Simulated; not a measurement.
# Pb8Br7ClF8, a composed functional: a self-consistent calculation at fixed positions

Program: an electronic-structure code (development build), plane waves with its own PAW datasets. The cell is a crystal's, with a point defect. It was generated, and needn't be a real material. It carries a charge of +1 e.

## Input

Lengths are in Å, energies in eV and positions fractional. Keys for the starting density, mixing and convergence are left out.

```yaml
crystal:
  lattice:
    - [8.360927, 0.016034, -0.003782]
    - [0.016034, 8.423825, 0.007138]
    - [4.17703, 0.014497, 7.552655]
  atoms:
    - { symbol: Pb, position: [0.394946, 0.248965, 0.197876] }
    - { symbol: Pb, position: [0.397688, 0.745855, 0.188875] }
    - { symbol: Pb, position: [0.895519, 0.238844, 0.205345] }
    - { symbol: Pb, position: [0.889807, 0.750622, 0.19621] }
    - { symbol: Pb, position: [0.356929, 0.005907, 0.795339] }
    - { symbol: Pb, position: [0.344643, 0.502001, 0.799899] }
    - { symbol: Pb, position: [0.848366, 0.992604, 0.808161] }
    - { symbol: Pb, position: [0.85598, 0.492811, 0.812678] }
    - { symbol: Br, position: [0.176829, 0.244698, 0.652117] }
    - { symbol: Br, position: [0.183257, 0.752554, 0.650827] }
    - { symbol: Br, position: [0.667349, 0.259313, 0.660085] }
    - { symbol: Cl, position: [0.669695, 0.749946, 0.652962] }
    - { symbol: Br, position: [0.074178, 0.99064, 0.355643] }
    - { symbol: Br, position: [0.079103, 0.500465, 0.353797] }
    - { symbol: Br, position: [0.578294, 0.996759, 0.348254] }
    - { symbol: Br, position: [0.55817, 0.508789, 0.364761] }
    - { symbol: F, position: [0.255497, 0.23921, 0.991723] }
    - { symbol: F, position: [0.253261, 0.760459, 0.994735] }
    - { symbol: F, position: [0.756964, 0.248338, 0.011862] }
    - { symbol: F, position: [0.751536, 0.747344, 0.990257] }
    - { symbol: F, position: [0.994757, 0.998289, 0.005653] }
    - { symbol: F, position: [0.991211, 0.490822, 0.001449] }
    - { symbol: F, position: [0.495302, 0.998101, 0.015254] }
    - { symbol: F, position: [0.501908, 0.506114, 0.002115] }
kpoints:
  mp_grid: { grid: [3, 2, 3], shift: [0.0, 0.0, 0.0] }
magnetization:
  spin_polarized: false
scf:
  occupations: { method: fermi_dirac }
  lower_state_search: "off"
hamiltonian:
  pseudopotentials: { kind: paw }
  xc: { exchange: r2scan, correlation: pbesol }
total_charge: 1
basis:
  ecutwfc: 500
```

## Result

- Free energy: -122681.6794 eV per cell, -5111.7366 eV per atom (its zero depends on the PAW datasets)
- Energy extrapolated to zero smearing: -122681.5431 eV per cell
- Valence electrons: 223
- k-points at the start of the run: 10
- Spin: not polarised

Electrons near each atom are the smooth valence density's integral over a sphere (radii in Å: Pb 1.40, Br 1.40, Cl 1.28, F 0.96). The spheres may overlap, only waves up to 11 Å⁻¹ are summed, and the values aren't ionic charges.

| Atom | Electrons |
|---|---|
| Pb 1 | 11.67 |
| Pb 2 | 11.69 |
| Pb 3 | 11.67 |
| Pb 4 | 11.67 |
| Pb 5 | 11.68 |
| Pb 6 | 11.67 |
| Pb 7 | 11.67 |
| Pb 8 | 11.69 |
| Br 9 | 6.09 |
| Br 10 | 6.08 |
| Br 11 | 6.08 |
| Cl 12 | 6.17 |
| Br 13 | 6.08 |
| Br 14 | 6.07 |
| Br 15 | 6.09 |
| Br 16 | 6.07 |
| F 17 | 6.71 |
| F 18 | 6.71 |
| F 19 | 6.71 |
| F 20 | 6.72 |
| F 21 | 6.71 |
| F 22 | 6.72 |
| F 23 | 6.71 |
| F 24 | 6.71 |

Long-wave Fourier components of the smooth valence density, as the integral over the cell of the density times exp(-iG·r), in electrons:

| h k l | d, Å | Re | Im |
|---|---|---|---|
| 0 1 0 | 8.424 | 1.49 | 0.84 |
| 0 0 1 | 7.554 | 57.4 | 0.39 |
| 1 0 0 | 7.318 | -1.38 | 0.00 |
| 1 0 1 | 7.313 | 2.21 | 1.56 |
| 0 1 1 | 5.629 | 0.33 | -1.22 |
| 0 1 -1 | 5.619 | 1.24 | 1.66 |
| 1 1 1 | 5.534 | -0.10 | -3.44 |
| 1 1 0 | 5.532 | -0.63 | -0.99 |
| 1 -1 0 | 5.518 | 1.28 | 1.72 |
| 1 -1 1 | 5.511 | 0.41 | -0.57 |
| 1 0 -1 | 4.316 | -0.28 | 1.98 |
| 1 0 2 | 4.312 | -0.06 | 4.80 |
| 0 2 0 | 4.212 | -0.46 | -0.38 |
| 2 0 1 | 4.180 | 0.53 | 6.06 |

This state isn't known to be the ground state.
